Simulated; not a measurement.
# CuF, B3LYP: a self-consistent calculation at fixed positions

Program: an electronic-structure code (development build), plane waves with its own PAW datasets. The cell matches entry 9008843 of the Crystallography Open Database, at 1.026 times its volume per atom.

## Input

Lengths are in Å, energies in eV and positions fractional. Keys for the starting density, mixing and convergence are left out.

```yaml
crystal:
  lattice:
    - [0.0, 2.146131, 2.146131]
    - [2.146131, 0.0, 2.146131]
    - [2.146131, 2.146131, 0.0]
  atoms:
    - { symbol: Cu, position: [0.0, 0.0, 0.0], spin: 1.0 }
    - { symbol: F, position: [0.25, 0.25, 0.25], spin: 0.0 }
kpoints:
  mp_grid: { grid: [4, 4, 4], shift: [0, 0, 0] }
magnetization:
  spin_polarized: true
scf:
  occupations: { method: gaussian, width: 0.0876 }
hamiltonian:
  pseudopotentials: { kind: paw }
  xc: b3lyp
basis:
  ecutwfc: 420
```

## Result

The hybrid ran on the mesh above. Its free energy and density were then corrected to a 7×7×7 mesh, by adding the change that a BLYP run showed between the two meshes.

- Free energy: -7441.2098 eV per cell, -3720.6049 eV per atom (its zero depends on the PAW datasets)
- Valence electrons: 26
- Spin: collinear
- Total spin moment of the cell: about 0.0 μB

Electrons near each atom are the smooth valence density's integral over a sphere (radii in Å: Cu 1.40, F 0.96). The spheres may overlap, only waves up to 11 Å⁻¹ are summed, and the values aren't ionic charges. The spin moments are the program's own, from other spheres that don't overlap.

| Atom | Electrons | Spin moment, μB |
|---|---|---|
| Cu 1 | 19.76 | 0.03 |
| F 2 | 6.91 | 0.01 |

Long-wave Fourier components of the smooth valence density, as its integral over the cell times exp(-iG·r), in electrons:

| h k l | d, Å | Re | Im |
|---|---|---|---|
| 0 0 1 | 2.478 | 13.4 | -4.83 |
| 0 1 0 | 2.478 | 13.4 | -4.83 |
| 1 0 0 | 2.478 | 13.4 | -4.83 |
| 1 1 1 | 2.478 | 13.4 | 4.83 |
| 0 1 1 | 2.146 | 7.87 | 0.00 |
| 1 0 1 | 2.146 | 7.87 | 0.00 |
| 1 1 0 | 2.146 | 7.87 | 0.00 |
| 0 1 -1 | 1.518 | 11.6 | 0.00 |
| 1 0 -1 | 1.518 | 11.6 | 0.00 |
| 1 1 2 | 1.518 | 11.6 | 0.00 |
| 1 -1 0 | 1.518 | 11.6 | 0.00 |
| 1 2 1 | 1.518 | 11.6 | 0.00 |
| 2 1 1 | 1.518 | 11.6 | 0.00 |
| 0 1 2 | 1.294 | 7.16 | 2.02 |

This state isn't known to be the ground state.
